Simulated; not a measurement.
# Tb2Mn2Sn2, PBE: a self-consistent calculation at fixed positions

Program: an electronic-structure code (development build), plane waves with its own PAW datasets. The cell is a known structure type with other elements put in, at an estimated volume. It was generated, and needn't be a real material.

## Input

Lengths are in Å, energies in eV and positions fractional. Keys for the starting density, mixing and convergence are left out.

```yaml
crystal:
  lattice:
    - [2.38435804, 4.12982798, 0.0]
    - [-2.38435804, 4.12982798, 0.0]
    - [0.0, 0.0, 7.66851532]
  atoms:
    - { symbol: Tb, position: [0.0, 0.0, 0.25] }
    - { symbol: Tb, position: [0.0, 0.0, 0.75] }
    - { symbol: Mn, position: [0.3333, 0.3334, 0.0619] }
    - { symbol: Mn, position: [0.6666, 0.6667, 0.5619] }
    - { symbol: Sn, position: [0.3333, 0.3334, 0.4778] }
    - { symbol: Sn, position: [0.6666, 0.6667, 0.9778] }
kpoints:
  mp_grid: { grid: [4, 4, 3], shift: [0.0, 0.0, 0.5] }
magnetization:
  spin_polarized: true
scf:
  occupations: { method: fermi_dirac }
hamiltonian:
  pseudopotentials: { kind: paw }
  xc: pbe
basis:
  ecutwfc: 420
```

## Result

- Free energy: -39735.2247 eV per cell, -6622.5374 eV per atom (its zero depends on the PAW datasets)
- Energy extrapolated to zero smearing: -39734.9800 eV per cell
- Valence electrons: 96
- k-points at the start of the run: 17
- Spin: collinear
- Total spin moment of the cell: about 19.7 μB

Electrons near each atom are the smooth valence density's integral over a sphere (radii in Å: Tb 1.40, Mn 1.40, Sn 1.40). The spheres may overlap, only waves up to 11 Å⁻¹ are summed, and the values aren't ionic charges. The spin moments are the program's own, from other spheres that don't overlap.

| Atom | Electrons | Spin moment, μB |
|---|---|---|
| Tb 1 | 16.71 | 5.79 |
| Tb 2 | 16.71 | 5.79 |
| Mn 3 | 14.07 | 3.78 |
| Mn 4 | 14.07 | 3.78 |
| Sn 5 | 12.36 | -0.04 |
| Sn 6 | 12.36 | -0.04 |

Long-wave Fourier components of the smooth valence density, as its integral over the cell times exp(-iG·r), in electrons:

| h k l | d, Å | Re | Im |
|---|---|---|---|
| 0 1 0 | 4.130 | 5.78 | 0.01 |
| 1 0 0 | 4.130 | 5.78 | -0.01 |
| 1 1 0 | 4.130 | 5.80 | 0.00 |
| 0 0 2 | 3.834 | 8.60 | -11.1 |
| 0 1 1 | 3.636 | -9.84 | -2.09 |
| 0 1 -1 | 3.636 | 9.84 | -2.10 |
| 1 0 1 | 3.636 | -9.84 | -2.10 |
| 1 0 -1 | 3.636 | 9.84 | -2.09 |
| 1 1 1 | 3.636 | 9.84 | 2.09 |
| 1 1 -1 | 3.636 | -9.84 | 2.09 |
| 0 1 2 | 2.810 | -36.3 | 4.84 |
| 0 1 -2 | 2.810 | -36.3 | -4.83 |
| 1 0 2 | 2.810 | -36.3 | 4.83 |
| 1 0 -2 | 2.810 | -36.3 | -4.84 |

This state isn't known to be the ground state. An open f shell has many self-consistent states, and a run often ends in a higher one.
